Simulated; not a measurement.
# Ba2NiNbBr6, a composed functional: a self-consistent calculation at fixed positions

Program: an electronic-structure code (development build), plane waves with its own PAW datasets. The cell is a known structure type with other elements put in, then strained and with its atoms displaced. It was generated, and needn't be a real material.

## Input

Lengths are in Å, energies in eV and positions fractional. Keys for the starting density, mixing and convergence are left out.

```yaml
crystal:
  lattice:
    - [0.008736, 4.851322, 4.968654]
    - [5.397738, -0.18037, 5.15776]
    - [5.276204, 4.918894, -0.058836]
  atoms:
    - { symbol: Ba, position: [0.218502, 0.223421, 0.252719] }
    - { symbol: Ba, position: [0.774469, 0.792142, 0.73673] }
    - { symbol: Ni, position: [0.021576, 0.976793, 0.998339] }
    - { symbol: Nb, position: [0.476359, 0.492104, 0.498392] }
    - { symbol: Br, position: [0.739244, 0.241795, 0.275803] }
    - { symbol: Br, position: [0.219477, 0.760669, 0.277229] }
    - { symbol: Br, position: [0.1971, 0.815119, 0.715534] }
    - { symbol: Br, position: [0.729186, 0.286454, 0.777902] }
    - { symbol: Br, position: [0.208083, 0.311769, 0.725666] }
    - { symbol: Br, position: [0.68998, 0.772158, 0.249372] }
kpoints:
  mp_grid: { grid: [3, 3, 3], shift: [0.0, 0.5, 0.5] }
magnetization:
  spin_polarized: false
scf:
  occupations: { method: fermi_dirac }
  lower_state_search: "off"
hamiltonian:
  pseudopotentials: { kind: paw }
  xc:
    exchange: { pbe: { weight: 1.0, kappa: 0.52, mu: 0.2442 } }
    correlation: pbe
basis:
  ecutwfc: 420
```

## Result

- Free energy: -39068.3312 eV per cell, -3906.8331 eV per atom (its zero depends on the PAW datasets)
- Energy extrapolated to zero smearing: -39068.1812 eV per cell
- Valence electrons: 93
- k-points at the start of the run: 14
- Spin: not polarised

Electrons near each atom are the smooth valence density's integral over a sphere (radii in Å: Ba 1.40, Ni 1.38, Nb 1.40, Br 1.40). The spheres may overlap, only waves up to 11 Å⁻¹ are summed, and the values aren't ionic charges.

| Atom | Electrons |
|---|---|
| Ba 1 | 7.31 |
| Ba 2 | 7.34 |
| Ni 3 | 17.47 |
| Nb 4 | 11.75 |
| Br 5 | 6.18 |
| Br 6 | 6.33 |
| Br 7 | 6.21 |
| Br 8 | 6.15 |
| Br 9 | 6.33 |
| Br 10 | 6.20 |

Long-wave Fourier components of the smooth valence density, as its integral over the cell times exp(-iG·r), in electrons:

| h k l | d, Å | Re | Im |
|---|---|---|---|
| 0 1 0 | 6.112 | 9.11 | 1.80 |
| 0 0 1 | 5.928 | 2.18 | -0.08 |
| 1 1 1 | 5.822 | 0.36 | -2.30 |
| 1 0 0 | 5.813 | 9.53 | -3.59 |
| 0 1 1 | 5.330 | 23.4 | -0.38 |
| 1 1 0 | 5.087 | 24.8 | 2.28 |
| 1 0 1 | 4.970 | 22.0 | 5.17 |
| 1 2 1 | 3.725 | 22.7 | 3.99 |
| 1 -1 0 | 3.674 | 24.1 | -3.55 |
| 0 1 -1 | 3.645 | 23.8 | 2.55 |
| 1 0 -1 | 3.636 | 23.9 | -1.80 |
| 1 1 2 | 3.598 | 24.4 | 6.14 |
| 2 1 1 | 3.471 | 22.5 | -0.16 |
| 0 2 1 | 3.236 | -0.48 | 5.16 |

This state isn't known to be the ground state.
